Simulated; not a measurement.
# F12Sb2Pt, r2SCAN: a self-consistent calculation at fixed positions

Program: an electronic-structure code (development build), plane waves with its own PAW datasets. The cell is a known structure type with other elements put in, then strained and with its atoms displaced. It was generated, and needn't be a real material.

## Input

Lengths are in Å, energies in eV and positions fractional. Keys for the starting density, mixing and convergence are left out.

```yaml
crystal:
  lattice:
    - [5.038122, 0.092879, 0.084161]
    - [2.359753, 4.937896, 0.080478]
    - [0.341129, 2.293856, 8.016071]
  atoms:
    - { symbol: F, position: [0.323737, 0.261284, 0.221786] }
    - { symbol: F, position: [0.677367, 0.773534, 0.780816] }
    - { symbol: F, position: [0.132088, 0.780242, 0.287118] }
    - { symbol: F, position: [0.842884, 0.227103, 0.701392] }
    - { symbol: F, position: [0.689188, 0.770226, 0.130079] }
    - { symbol: F, position: [0.289469, 0.238147, 0.890226] }
    - { symbol: F, position: [0.754519, 0.247342, 0.380052] }
    - { symbol: F, position: [0.233021, 0.767962, 0.63231] }
    - { symbol: Sb, position: [0.721662, 0.024374, 0.223001] }
    - { symbol: Sb, position: [0.292416, 0.960784, 0.791578] }
    - { symbol: F, position: [0.659176, 0.781499, 0.431367] }
    - { symbol: F, position: [0.321413, 0.215115, 0.58773] }
    - { symbol: F, position: [0.791542, 0.265022, 0.041853] }
    - { symbol: F, position: [0.202546, 0.751785, 0.946881] }
    - { symbol: Pt, position: [0.497235, 0.490455, 0.506819] }
kpoints:
  mp_grid: { grid: [4, 4, 3], shift: [0.5, 0.0, 0.5] }
magnetization:
  spin_polarized: false
scf:
  occupations: { method: fermi_dirac, width: 0.0185 }
  lower_state_search: "off"
hamiltonian:
  pseudopotentials: { kind: paw }
  xc: r2scan
basis:
  ecutwfc: 500
```

## Result

- Free energy: -35246.6607 eV per cell, -2349.7774 eV per atom (its zero depends on the PAW datasets)
- Energy extrapolated to zero smearing: -35246.6606 eV per cell
- Valence electrons: 132
- k-points at the start of the run: 24
- Spin: not polarised

Electrons near each atom are the smooth valence density's integral over a sphere (radii in Å: F 0.96, Sb 1.40, Pt 1.40). The spheres may overlap, only waves up to 11 Å⁻¹ are summed, and the values aren't ionic charges.

| Atom | Electrons |
|---|---|
| F 1 | 6.78 |
| F 2 | 6.84 |
| F 3 | 6.77 |
| F 4 | 6.73 |
| F 5 | 6.79 |
| F 6 | 6.75 |
| F 7 | 6.80 |
| F 8 | 6.78 |
| Sb 9 | 14.30 |
| Sb 10 | 14.91 |
| F 11 | 6.80 |
| F 12 | 6.83 |
| F 13 | 6.77 |
| F 14 | 6.92 |
| Pt 15 | 17.14 |

Long-wave Fourier components of the smooth valence density, as its integral over the cell times exp(-iG·r), in electrons:

| h k l | d, Å | Re | Im |
|---|---|---|---|
| 0 0 1 | 7.990 | -10.4 | 1.23 |
| 0 1 0 | 4.695 | 14.6 | -0.05 |
| 0 1 1 | 4.663 | 13.0 | 1.68 |
| 1 0 0 | 4.494 | -22.2 | 0.06 |
| 1 1 0 | 4.373 | 13.0 | 1.08 |
| 1 1 1 | 4.188 | 12.2 | -0.66 |
| 1 0 -1 | 4.046 | -10.4 | -0.99 |
| 0 0 2 | 3.995 | -10.3 | -0.17 |
| 1 0 1 | 3.799 | 37.9 | -2.65 |
| 0 1 -1 | 3.625 | 16.0 | 0.27 |
| 0 1 2 | 3.582 | -35.4 | -1.13 |
| 1 1 -1 | 3.560 | -37.7 | -2.10 |
| 1 1 2 | 3.278 | 20.0 | -3.06 |
| 1 0 -2 | 3.101 | -15.0 | -0.98 |

This state isn't known to be the ground state.
